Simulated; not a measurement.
# O2Os, PBE: a self-consistent calculation at fixed positions

Program: an electronic-structure code (development build), plane waves with its own PAW datasets. The system is an isolated atom, molecule or cluster in a periodic box.

## Input

Lengths are in Å, energies in eV and positions fractional. Keys for the starting density, mixing and convergence are left out.

```yaml
crystal:
  lattice:
    - [16.545275, 0.0, 0.0]
    - [0.0, 16.545275, 0.0]
    - [0.0, 0.0, 16.545275]
  atoms:
    - { symbol: O, position: [0.5, 0.5, 0.5] }
    - { symbol: Os, position: [0.5, 0.5, 0.606071219], spin: 2 }
    - { symbol: O, position: [0.5, 0.5, 0.712142437] }
kpoints:
  mp_grid: { grid: [1, 1, 1], shift: [0.0, 0.0, 0.0] }
magnetization:
  spin_polarized: true
scf:
  occupations: { method: fermi_dirac }
hamiltonian:
  pseudopotentials: { kind: paw }
  xc: pbe
basis:
  ecutwfc: 420
```

## Result

- Free energy: -12512.6944 eV per cell, -4170.8981 eV per atom (its zero depends on the PAW datasets)
- Energy extrapolated to zero smearing: -12512.6805 eV per cell
- Valence electrons: 28
- k-points at the start of the run: 1
- Spin: collinear
- Total spin moment of the cell: about 2.0 μB

Electrons near each atom are the smooth valence density's integral over a sphere (radii in Å: O 0.95, Os 1.40). The spheres may overlap, only waves up to 11 Å⁻¹ are summed, and the values aren't ionic charges. The spin moments are the program's own, from other spheres that don't overlap.

| Atom | Electrons | Spin moment, μB |
|---|---|---|
| O 1 | 5.61 | -0.06 |
| Os 2 | 15.30 | 0.63 |
| O 3 | 5.61 | -0.06 |

Long-wave Fourier components of the smooth valence density, as its integral over the cell times exp(-iG·r), in electrons:

| h k l | d, Å | Re | Im |
|---|---|---|---|
| 0 0 1 | 16.545 | -19.5 | 15.4 |
| 0 1 0 | 16.545 | -27.5 | 0.00 |
| 1 0 0 | 16.545 | -27.5 | 0.00 |
| 0 1 1 | 11.699 | 19.2 | -15.1 |
| 0 1 -1 | 11.699 | 19.2 | 15.1 |
| 1 0 1 | 11.699 | 19.2 | -15.1 |
| 1 0 -1 | 11.699 | 19.2 | 15.1 |
| 1 1 0 | 11.699 | 27.1 | 0.00 |
| 1 -1 0 | 11.699 | 27.1 | 0.00 |
| 1 1 1 | 9.552 | -18.9 | 14.8 |
| 1 1 -1 | 9.552 | -18.9 | -14.8 |
| 1 -1 1 | 9.552 | -18.9 | 14.8 |
| 1 -1 -1 | 9.552 | -18.9 | -14.8 |
| 0 0 2 | 8.273 | 3.99 | -16.5 |

This state isn't known to be the ground state.
